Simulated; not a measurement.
# AuCrS2, ωPBEh: a self-consistent calculation at fixed positions

Program: an electronic-structure code (development build), plane waves with its own PAW datasets. The cell is strained, with displaced atoms. It was generated, and needn't be a real material.

## Input

Lengths are in Å, energies in eV and positions fractional. Keys for the starting density, mixing and convergence are left out.

```yaml
crystal:
  lattice:
    - [1.805351, 2.934453, 0.050877]
    - [-1.734813, 2.893728, 0.094381]
    - [-1.847703, 1.123297, 7.262287]
  atoms:
    - { symbol: Au, position: [0.815927, 0.339637, 0.493708] }
    - { symbol: Cr, position: [0.323001, 0.333002, 0.994595], spin: 3.0 }
    - { symbol: S, position: [0.945225, 0.110233, 0.824105] }
    - { symbol: S, position: [0.727978, 0.567552, 0.165087] }
kpoints:
  mp_grid: { grid: [4, 4, 2], shift: [0, 0, 0] }
magnetization:
  spin_polarized: true
scf:
  occupations: { method: fermi_dirac, width: 0.0129 }
hamiltonian:
  pseudopotentials: { kind: paw }
  xc: wpbeh
basis:
  ecutwfc: 420
```

## Result

The hybrid ran on the mesh above. Its free energy and density were then corrected to a 6×6×3 mesh, by adding the change that a PBE run showed between the two meshes.

- Free energy: -18327.3873 eV per cell, -4581.8468 eV per atom (its zero depends on the PAW datasets)
- Valence electrons: 45
- k-points at the start of the run: 20
- Spin: collinear
- Total spin moment of the cell: about 3.1 μB

Electrons near each atom are the smooth valence density's integral over a sphere (radii in Å: Au 1.40, Cr 1.40, S 1.32). The spheres may overlap, only waves up to 11 Å⁻¹ are summed, and the values aren't ionic charges. The spin moments are the program's own, from other spheres that don't overlap.

| Atom | Electrons | Spin moment, μB |
|---|---|---|
| Au 1 | 17.81 | 0.00 |
| Cr 2 | 13.67 | 2.67 |
| S 3 | 5.60 | -0.05 |
| S 4 | 5.61 | -0.05 |

Long-wave Fourier components of the smooth valence density, as its integral over the cell times exp(-iG·r), in electrons:

| h k l | d, Å | Re | Im |
|---|---|---|---|
| 0 0 1 | 7.208 | 0.48 | -0.08 |
| 0 0 2 | 3.604 | 20.1 | 1.52 |
| 1 0 0 | 3.029 | 2.73 | 5.90 |
| 0 1 1 | 2.982 | 3.56 | 5.48 |
| 1 0 -1 | 2.939 | -9.90 | -19.2 |
| 1 1 0 | 2.866 | 2.80 | -4.90 |
| 0 1 0 | 2.849 | -10.8 | -17.8 |
| 1 1 1 | 2.846 | -12.4 | 17.3 |
| 0 1 2 | 2.671 | -6.84 | -13.6 |
| 1 0 1 | 2.666 | -5.46 | -14.2 |
| 1 1 -1 | 2.512 | -8.03 | 12.2 |
| 1 0 -2 | 2.492 | -1.43 | -1.26 |
| 1 1 2 | 2.472 | -0.68 | 1.76 |
| 0 1 -1 | 2.408 | -0.56 | -1.52 |

This state isn't known to be the ground state. A hybrid can settle in a wrong state on a partly filled d or f shell, so these values are doubtful.
